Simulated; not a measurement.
# In3Ho, LDA: a self-consistent calculation at fixed positions

Program: an electronic-structure code (development build), plane waves with its own PAW datasets. The cell is a known structure type with other elements put in, at an estimated volume. It was generated, and needn't be a real material.

## Input

Lengths are in Å, energies in eV and positions fractional. Keys for the starting density, mixing and convergence are left out.

```yaml
crystal:
  lattice:
    - [4.6208, 0.0, 0.0]
    - [0.0, 4.6208, 0.0]
    - [0.0, 0.0, 4.6208]
  atoms:
    - { symbol: In, position: [0.0, 0.5, 0.5] }
    - { symbol: In, position: [0.5, 0.0, 0.5] }
    - { symbol: In, position: [0.5, 0.5, 0.0] }
    - { symbol: Ho, position: [0.0, 0.0, 0.0] }
kpoints:
  mp_grid: { grid: [4, 4, 4], shift: [0.5, 0.5, 0.5] }
magnetization:
  spin_polarized: false
scf:
  occupations: { method: methfessel_paxton, width: 0.063 }
  lower_state_search: "off"
hamiltonian:
  pseudopotentials: { kind: paw }
  xc: lda
basis:
  ecutwfc: 420
```

## Result

- Free energy: -27470.6674 eV per cell, -6867.6668 eV per atom (its zero depends on the PAW datasets)
- Energy extrapolated to zero smearing: -27470.6616 eV per cell
- Valence electrons: 60
- k-points at the start of the run: 4
- Spin: not polarised

Electrons near each atom are the smooth valence density's integral over a sphere (radii in Å: In 1.40, Ho 1.40). The spheres may overlap, only waves up to 11 Å⁻¹ are summed, and the values aren't ionic charges.

| Atom | Electrons |
|---|---|
| In 1 | 11.49 |
| In 2 | 11.49 |
| In 3 | 11.49 |
| Ho 4 | 19.00 |

Long-wave Fourier components of the smooth valence density, as its integral over the cell times exp(-iG·r), in electrons:

| h k l | d, Å | Re | Im |
|---|---|---|---|
| 0 0 1 | 4.621 | 6.96 | 0.00 |
| 0 1 0 | 4.621 | 6.96 | 0.00 |
| 1 0 0 | 4.621 | 6.96 | 0.00 |
| 0 1 1 | 3.267 | 6.18 | 0.00 |
| 0 1 -1 | 3.267 | 6.18 | 0.00 |
| 1 0 1 | 3.267 | 6.18 | 0.00 |
| 1 0 -1 | 3.267 | 6.18 | 0.00 |
| 1 1 0 | 3.267 | 6.18 | 0.00 |
| 1 -1 0 | 3.267 | 6.18 | 0.00 |
| 1 1 1 | 2.668 | 32.6 | 0.00 |
| 1 1 -1 | 2.668 | 32.6 | 0.00 |
| 1 -1 1 | 2.668 | 32.6 | 0.00 |
| 1 -1 -1 | 2.668 | 32.6 | 0.00 |
| 0 0 2 | 2.310 | 28.2 | 0.00 |

This state isn't known to be the ground state.
